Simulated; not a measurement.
# Pt6Lu2, PBE: a self-consistent calculation at fixed positions

Program: an electronic-structure code (development build), plane waves with its own PAW datasets. The cell is strained, with displaced atoms. It was generated, and needn't be a real material.

## Input

Lengths are in Å, energies in eV and positions fractional. Keys for the starting density, mixing and convergence are left out.

```yaml
crystal:
  lattice:
    - [3.934883, 0.019114, -3.988144]
    - [0.013767, 3.997092, -0.005347]
    - [4.024473, 0.00842, 4.077734]
  atoms:
    - { symbol: Pt, position: [0.248185, 0.485628, 0.754862] }
    - { symbol: Pt, position: [0.763925, 0.482115, 0.248242] }
    - { symbol: Pt, position: [0.999002, 0.999472, 0.510383] }
    - { symbol: Pt, position: [0.498786, 0.996628, 0.992043] }
    - { symbol: Pt, position: [0.248263, 0.490109, 0.240246] }
    - { symbol: Pt, position: [0.750753, 0.510152, 0.742161] }
    - { symbol: Lu, position: [0.990282, 0.001099, 0.009213] }
    - { symbol: Lu, position: [0.508817, 0.005846, 0.500009] }
kpoints:
  mp_grid: { grid: [3, 5, 3], shift: [0.0, 0.0, 0.5] }
magnetization:
  spin_polarized: false
scf:
  occupations: { method: fermi_dirac, width: 0.0517 }
  lower_state_search: "off"
hamiltonian:
  pseudopotentials: { kind: paw }
  xc: pbe
basis:
  ecutwfc: 420
```

## Result

- Free energy: -104610.5825 eV per cell, -13076.3228 eV per atom (its zero depends on the PAW datasets)
- Energy extrapolated to zero smearing: -104610.5593 eV per cell
- Valence electrons: 158
- k-points at the start of the run: 23
- Spin: not polarised

Electrons near each atom are the smooth valence density's integral over a sphere (radii in Å: Pt 1.40, Lu 1.40). The spheres may overlap, only waves up to 11 Å⁻¹ are summed, and the values aren't ionic charges.

| Atom | Electrons |
|---|---|
| Pt 1 | 17.12 |
| Pt 2 | 17.16 |
| Pt 3 | 17.14 |
| Pt 4 | 17.13 |
| Pt 5 | 17.12 |
| Pt 6 | 17.16 |
| Lu 7 | 23.32 |
| Lu 8 | 23.26 |

Long-wave Fourier components of the smooth valence density, as its integral over the cell times exp(-iG·r), in electrons:

| h k l | d, Å | Re | Im |
|---|---|---|---|
| 0 0 1 | 5.729 | 0.82 | 0.51 |
| 1 0 0 | 5.602 | 1.76 | 2.49 |
| 1 0 -1 | 4.032 | 12.8 | 0.24 |
| 0 1 0 | 3.997 | 13.0 | -3.24 |
| 1 0 1 | 3.979 | 12.9 | -3.86 |
| 0 1 1 | 3.283 | -2.40 | 0.91 |
| 0 1 -1 | 3.273 | 1.14 | 0.33 |
| 1 1 0 | 3.264 | -2.49 | 2.37 |
| 1 -1 0 | 3.243 | -0.13 | 1.97 |
| 0 0 2 | 2.864 | 12.6 | -4.16 |
| 1 1 -1 | 2.843 | 12.5 | 2.37 |
| 1 -1 -1 | 2.835 | 12.4 | 0.13 |
| 1 1 1 | 2.830 | 12.6 | -1.78 |
| 1 -1 1 | 2.810 | 12.9 | 4.36 |

This state isn't known to be the ground state.
